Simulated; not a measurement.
# MnAs2Lu2, a composed functional: a self-consistent calculation at fixed positions

Program: an electronic-structure code (development build), plane waves with its own PAW datasets. The cell is a crystal's, with a point defect. It was generated, and needn't be a real material.

## Input

Lengths are in Å, energies in eV and positions fractional. Keys for the starting density, mixing and convergence are left out.

```yaml
crystal:
  lattice:
    - [4.674051, 0.02936, -0.034571]
    - [0.02936, 4.43085, -0.003891]
    - [-0.050109, -0.00564, 6.57682]
  atoms:
    - { symbol: Mn, position: [0.486055, 0.503315, 0.000217] }
    - { symbol: As, position: [0.019615, 0.499732, 0.774702] }
    - { symbol: As, position: [0.506645, 0.994896, 0.245464] }
    - { symbol: Lu, position: [0.027817, 0.989087, 0.505161] }
    - { symbol: Lu, position: [0.497518, 0.516532, 0.500495] }
kpoints:
  mp_grid: { grid: [4, 4, 3], shift: [0.0, 0.0, 0.5] }
magnetization:
  spin_polarized: false
scf:
  occupations: { method: methfessel_paxton, width: 0.0894 }
  lower_state_search: "off"
hamiltonian:
  pseudopotentials: { kind: paw }
  xc: { exchange: r2scan, correlation: pbesol }
basis:
  ecutwfc: 500
```

## Result

- Free energy: -43158.5864 eV per cell, -8631.7173 eV per atom (its zero depends on the PAW datasets)
- Energy extrapolated to zero smearing: -43158.5860 eV per cell
- Valence electrons: 95
- k-points at the start of the run: 26
- Spin: not polarised

Electrons near each atom are the smooth valence density's integral over a sphere (radii in Å: Mn 1.40, As 1.40, Lu 1.40). The spheres may overlap, only waves up to 11 Å⁻¹ are summed, and the values aren't ionic charges.

| Atom | Electrons |
|---|---|
| Mn 1 | 13.93 |
| As 2 | 14.16 |
| As 3 | 14.23 |
| Lu 4 | 22.90 |
| Lu 5 | 22.94 |

Long-wave Fourier components of the smooth valence density, as its integral over the cell times exp(-iG·r), in electrons:

| h k l | d, Å | Re | Im |
|---|---|---|---|
| 0 0 1 | 6.576 | -29.0 | 0.63 |
| 1 0 0 | 4.673 | -13.0 | -6.08 |
| 0 1 0 | 4.431 | -12.3 | 4.17 |
| 1 0 -1 | 3.837 | -11.9 | -21.2 |
| 1 0 1 | 3.783 | -7.82 | 26.0 |
| 0 1 -1 | 3.677 | -13.3 | 19.0 |
| 0 1 1 | 3.672 | -12.6 | -25.1 |
| 0 0 2 | 3.288 | 26.1 | 1.37 |
| 1 1 0 | 3.236 | 25.3 | -1.37 |
| 1 -1 0 | 3.195 | 24.6 | 1.08 |
| 1 1 -1 | 2.917 | -24.0 | 3.36 |
| 1 1 1 | 2.890 | -26.1 | 4.90 |
| 1 -1 -1 | 2.884 | -24.1 | 2.57 |
| 1 -1 1 | 2.863 | -24.8 | 4.04 |

This state isn't known to be the ground state.
